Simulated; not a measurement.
# Pr2Sb2, a composed functional: a self-consistent calculation at fixed positions

Program: an electronic-structure code (development build), plane waves with its own PAW datasets. The cell is disordered. It was generated, and needn't be a real material.

## Input

Lengths are in Å, energies in eV and positions fractional. Keys for the starting density, mixing and convergence are left out.

```yaml
crystal:
  lattice:
    - [5.221428, 0.090004, -0.662531]
    - [0.187565, 5.039394, 1.421993]
    - [0.165004, -1.262912, 4.623094]
  atoms:
    - { symbol: Pr, position: [0.657108, 0.623669, 0.753897] }
    - { symbol: Pr, position: [0.741483, 0.126938, 0.269446] }
    - { symbol: Sb, position: [0.164888, 0.273768, 0.847676] }
    - { symbol: Sb, position: [0.1866, 0.768222, 0.08846] }
kpoints:
  mp_grid: { grid: [4, 4, 4], shift: [0.0, 0.0, 0.0] }
magnetization:
  spin_polarized: false
scf:
  occupations: { method: fermi_dirac }
  lower_state_search: "off"
hamiltonian:
  pseudopotentials: { kind: paw }
  xc:
    exchange: { pbe: { weight: 1.0, kappa: 0.521, mu: 0.1198 } }
    correlation: { pbe: { weight: 1.0, beta: 0.074 } }
basis:
  ecutwfc: 420
```

## Result

- Free energy: -26417.7465 eV per cell, -6604.4366 eV per atom (its zero depends on the PAW datasets)
- Energy extrapolated to zero smearing: -26417.2504 eV per cell
- Valence electrons: 56
- k-points at the start of the run: 36
- Spin: not polarised

Electrons near each atom are the smooth valence density's integral over a sphere (radii in Å: Pr 1.40, Sb 1.40). The spheres may overlap, only waves up to 11 Å⁻¹ are summed, and the values aren't ionic charges.

| Atom | Electrons |
|---|---|
| Pr 1 | 10.45 |
| Pr 2 | 10.42 |
| Sb 3 | 13.15 |
| Sb 4 | 13.16 |

Long-wave Fourier components of the smooth valence density, as its integral over the cell times exp(-iG·r), in electrons:

| h k l | d, Å | Re | Im |
|---|---|---|---|
| 1 0 0 | 5.241 | 5.35 | -4.53 |
| 0 1 0 | 5.238 | -0.58 | -0.07 |
| 0 0 1 | 4.775 | 16.1 | 3.51 |
| 1 1 0 | 3.740 | 3.88 | -2.80 |
| 1 0 -1 | 3.703 | 2.97 | -12.4 |
| 1 -1 0 | 3.671 | 0.62 | 4.64 |
| 0 1 1 | 3.549 | 3.21 | -8.02 |
| 0 1 -1 | 3.509 | -4.42 | 14.8 |
| 1 0 1 | 3.378 | 9.07 | -14.2 |
| 1 1 -1 | 3.030 | -11.6 | 15.7 |
| 1 -1 -1 | 3.017 | 0.11 | -20.2 |
| 1 1 1 | 2.865 | 14.8 | -15.6 |
| 1 -1 1 | 2.814 | -3.93 | 16.9 |
| 2 0 0 | 2.620 | -15.5 | -17.0 |

This state isn't known to be the ground state.
